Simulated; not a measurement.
# O6Sr2CuTe, r2SCAN: a self-consistent calculation at fixed positions

Program: an electronic-structure code (development build), plane waves with its own PAW datasets. The cell is strained, with displaced atoms. It was generated, and needn't be a real material.

## Input

Lengths are in Å, energies in eV and positions fractional. Keys for the starting density, mixing and convergence are left out.

```yaml
crystal:
  lattice:
    - [-0.129184, 5.574438, -0.010172]
    - [5.192065, -0.129184, 0.088581]
    - [2.462393, 2.730555, -3.950745]
  atoms:
    - { symbol: O, position: [0.2111, 0.286423, 0.018977] }
    - { symbol: O, position: [0.306772, 0.787203, 0.030191] }
    - { symbol: O, position: [0.791562, 0.720212, 0.984211] }
    - { symbol: O, position: [0.693324, 0.171122, 0.010928] }
    - { symbol: O, position: [0.277868, 0.260972, 0.470917] }
    - { symbol: O, position: [0.705899, 0.738346, 0.579777] }
    - { symbol: Sr, position: [0.774621, 0.24501, 0.501223] }
    - { symbol: Sr, position: [0.250154, 0.765417, 0.521888] }
    - { symbol: Cu, position: [0.030281, 0.984265, 0.992955] }
    - { symbol: Te, position: [0.511935, 0.507211, 0.988586] }
kpoints:
  mp_grid: { grid: [4, 4, 5], shift: [0.0, 0.0, 0.0] }
magnetization:
  spin_polarized: false
scf:
  occupations: { method: fermi_dirac, width: 0.0162 }
  lower_state_search: "off"
hamiltonian:
  pseudopotentials: { kind: paw }
  xc: r2scan
basis:
  ecutwfc: 500
```

## Result

- Free energy: -24149.3979 eV per cell, -2414.9398 eV per atom (its zero depends on the PAW datasets)
- Energy extrapolated to zero smearing: -24149.3957 eV per cell
- Valence electrons: 91
- k-points at the start of the run: 42
- Spin: not polarised

Electrons near each atom are the smooth valence density's integral over a sphere (radii in Å: O 0.95, Sr 1.40, Cu 1.40, Te 1.40). The spheres may overlap, only waves up to 11 Å⁻¹ are summed, and the values aren't ionic charges.

| Atom | Electrons |
|---|---|
| O 1 | 5.87 |
| O 2 | 5.85 |
| O 3 | 5.89 |
| O 4 | 5.75 |
| O 5 | 5.82 |
| O 6 | 6.07 |
| Sr 7 | 8.14 |
| Sr 8 | 8.17 |
| Cu 9 | 19.12 |
| Te 10 | 16.28 |

Long-wave Fourier components of the smooth valence density, as the integral over the cell of the density times exp(-iG·r), in electrons:

| h k l | d, Å | Re | Im |
|---|---|---|---|
| 1 0 1 | 4.572 | 0.22 | -1.59 |
| 1 0 0 | 4.561 | 1.88 | -2.49 |
| 0 1 0 | 4.417 | 6.30 | 2.64 |
| 0 1 1 | 4.281 | 1.17 | 2.77 |
| 0 0 1 | 3.988 | 25.8 | 2.49 |
| 1 -1 0 | 3.889 | 23.4 | -2.35 |
| 1 1 1 | 3.708 | 22.0 | 0.20 |
| 1 -1 1 | 2.824 | 22.0 | -0.85 |
| 2 0 1 | 2.785 | 24.5 | -6.69 |
| 1 -1 -1 | 2.747 | 20.9 | -6.60 |
| 1 1 0 | 2.747 | 20.1 | -2.56 |
| 1 1 2 | 2.685 | 19.5 | -0.14 |
| 0 2 1 | 2.593 | 23.8 | 0.43 |
| 2 -1 1 | 2.402 | 12.9 | -6.31 |

This state isn't known to be the ground state.
